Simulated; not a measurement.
# O4Al2Rb2, a composed functional: a self-consistent calculation at fixed positions

Program: an electronic-structure code (development build), plane waves with its own PAW datasets. The cell is strained, with displaced atoms. It was generated, and needn't be a real material.

## Input

Lengths are in Å, energies in eV and positions fractional. Keys for the starting density, mixing and convergence are left out.

```yaml
crystal:
  lattice:
    - [-0.00399, 3.923797, 3.821718]
    - [3.863679, -0.000207, 3.817936]
    - [4.040607, 4.096943, -0.177136]
  atoms:
    - { symbol: O, position: [0.133103, 0.12438, 0.125183] }
    - { symbol: O, position: [0.624544, 0.133664, 0.120365] }
    - { symbol: O, position: [0.120208, 0.126075, 0.613779] }
    - { symbol: O, position: [0.128569, 0.625692, 0.115787] }
    - { symbol: Al, position: [0.994697, 0.996482, 0.995547] }
    - { symbol: Al, position: [0.248352, 0.242253, 0.25857] }
    - { symbol: Rb, position: [0.508321, 0.495833, 0.495373] }
    - { symbol: Rb, position: [0.742127, 0.760408, 0.750073] }
kpoints:
  mp_grid: { grid: [4, 4, 4], shift: [0.5, 0.5, 0.5] }
magnetization:
  spin_polarized: false
scf:
  occupations: { method: fermi_dirac }
  lower_state_search: "off"
hamiltonian:
  pseudopotentials: { kind: paw }
  xc:
    exchange: { pbe: { weight: 1.0, kappa: 0.71, mu: 0.2694 } }
    correlation: lyp
basis:
  ecutwfc: 420
```

## Result

- Free energy: -9969.6504 eV per cell, -1246.2063 eV per atom (its zero depends on the PAW datasets)
- Energy extrapolated to zero smearing: -9969.6504 eV per cell
- Valence electrons: 48
- k-points at the start of the run: 32
- Spin: not polarised

Electrons near each atom are the smooth valence density's integral over a sphere (radii in Å: O 0.95, Al 1.40, Rb 1.40). The spheres may overlap, only waves up to 11 Å⁻¹ are summed, and the values aren't ionic charges.

| Atom | Electrons |
|---|---|
| O 1 | 5.87 |
| O 2 | 5.90 |
| O 3 | 5.83 |
| O 4 | 5.89 |
| Al 5 | 4.86 |
| Al 6 | 5.39 |
| Rb 7 | 7.47 |
| Rb 8 | 7.47 |

Long-wave Fourier components of the smooth valence density, as the integral over the cell of the density times exp(-iG·r), in electrons:

| h k l | d, Å | Re | Im |
|---|---|---|---|
| 0 0 1 | 4.772 | 3.07 | -3.16 |
| 1 0 0 | 4.505 | 2.57 | -2.87 |
| 0 1 0 | 4.497 | 3.28 | -3.38 |
| 1 1 1 | 4.494 | 2.30 | 3.69 |
| 1 0 1 | 4.005 | -0.80 | -0.38 |
| 0 1 1 | 3.948 | -0.75 | 0.66 |
| 1 1 0 | 3.903 | 0.29 | -0.03 |
| 1 1 2 | 2.873 | 8.58 | 0.00 |
| 0 1 -1 | 2.856 | 8.44 | 0.08 |
| 1 0 -1 | 2.840 | 8.33 | -0.35 |
| 1 -1 0 | 2.755 | 7.85 | -0.13 |
| 2 1 1 | 2.738 | 7.80 | 1.10 |
| 1 2 1 | 2.716 | 7.68 | 0.00 |
| 1 0 2 | 2.475 | -7.93 | -8.97 |

This state isn't known to be the ground state.
